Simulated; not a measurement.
# Hf2Ga2Te2, r2SCAN: a self-consistent calculation at fixed positions

Program: an electronic-structure code (development build), plane waves with its own PAW datasets. The cell is a known structure type with other elements put in, at an estimated volume. It was generated, and needn't be a real material.

## Input

Lengths are in Å, energies in eV and positions fractional. Keys for the starting density, mixing and convergence are left out.

```yaml
crystal:
  lattice:
    - [3.748766, 0.0, 0.0]
    - [0.0, 3.748766, 0.0]
    - [0.0, 0.0, 9.938826]
  atoms:
    - { symbol: Hf, position: [0.0, 0.5, 0.217] }
    - { symbol: Hf, position: [0.5, 0.0, 0.783] }
    - { symbol: Ga, position: [0.0, 0.0, 0.0] }
    - { symbol: Ga, position: [0.5, 0.5, 0.0] }
    - { symbol: Te, position: [0.0, 0.5, 0.645] }
    - { symbol: Te, position: [0.5, 0.0, 0.355] }
kpoints:
  mp_grid: { grid: [5, 5, 2], shift: [0.0, 0.0, 0.5] }
magnetization:
  spin_polarized: false
scf:
  occupations: { method: methfessel_paxton, width: 0.0611 }
  lower_state_search: "off"
hamiltonian:
  pseudopotentials: { kind: paw }
  xc: r2scan
basis:
  ecutwfc: 500
```

## Result

- Free energy: -53039.7848 eV per cell, -8839.9641 eV per atom (its zero depends on the PAW datasets)
- Energy extrapolated to zero smearing: -53039.7845 eV per cell
- Valence electrons: 110
- k-points at the start of the run: 6
- Spin: not polarised

Electrons near each atom are the smooth valence density's integral over a sphere (radii in Å: Hf 1.40, Ga 1.40, Te 1.40). The spheres may overlap, only waves up to 11 Å⁻¹ are summed, and the values aren't ionic charges.

| Atom | Electrons |
|---|---|
| Hf 1 | 23.80 |
| Hf 2 | 23.80 |
| Ga 3 | 12.28 |
| Ga 4 | 12.28 |
| Te 5 | 14.24 |
| Te 6 | 14.24 |

Long-wave Fourier components of the smooth valence density, as its integral over the cell times exp(-iG·r), in electrons:

| h k l | d, Å | Re | Im |
|---|---|---|---|
| 0 0 1 | 9.939 | 16.7 | 0.00 |
| 0 0 2 | 4.969 | -24.2 | 0.00 |
| 0 1 1 | 3.508 | 0.00 | 20.2 |
| 0 1 -1 | 3.508 | 0.00 | -20.2 |
| 1 0 1 | 3.508 | 0.00 | -20.2 |
| 1 0 -1 | 3.508 | 0.00 | 20.2 |
| 0 0 3 | 3.313 | 16.1 | 0.00 |
| 0 1 2 | 2.993 | 0.00 | 32.3 |
| 0 1 -2 | 2.993 | 0.00 | -32.3 |
| 1 0 2 | 2.993 | 0.00 | -32.3 |
| 1 0 -2 | 2.993 | 0.00 | 32.3 |
| 1 1 0 | 2.651 | -31.3 | 0.00 |
| 1 -1 0 | 2.651 | -31.3 | 0.00 |
| 1 1 1 | 2.561 | 20.0 | 0.00 |

This state isn't known to be the ground state.
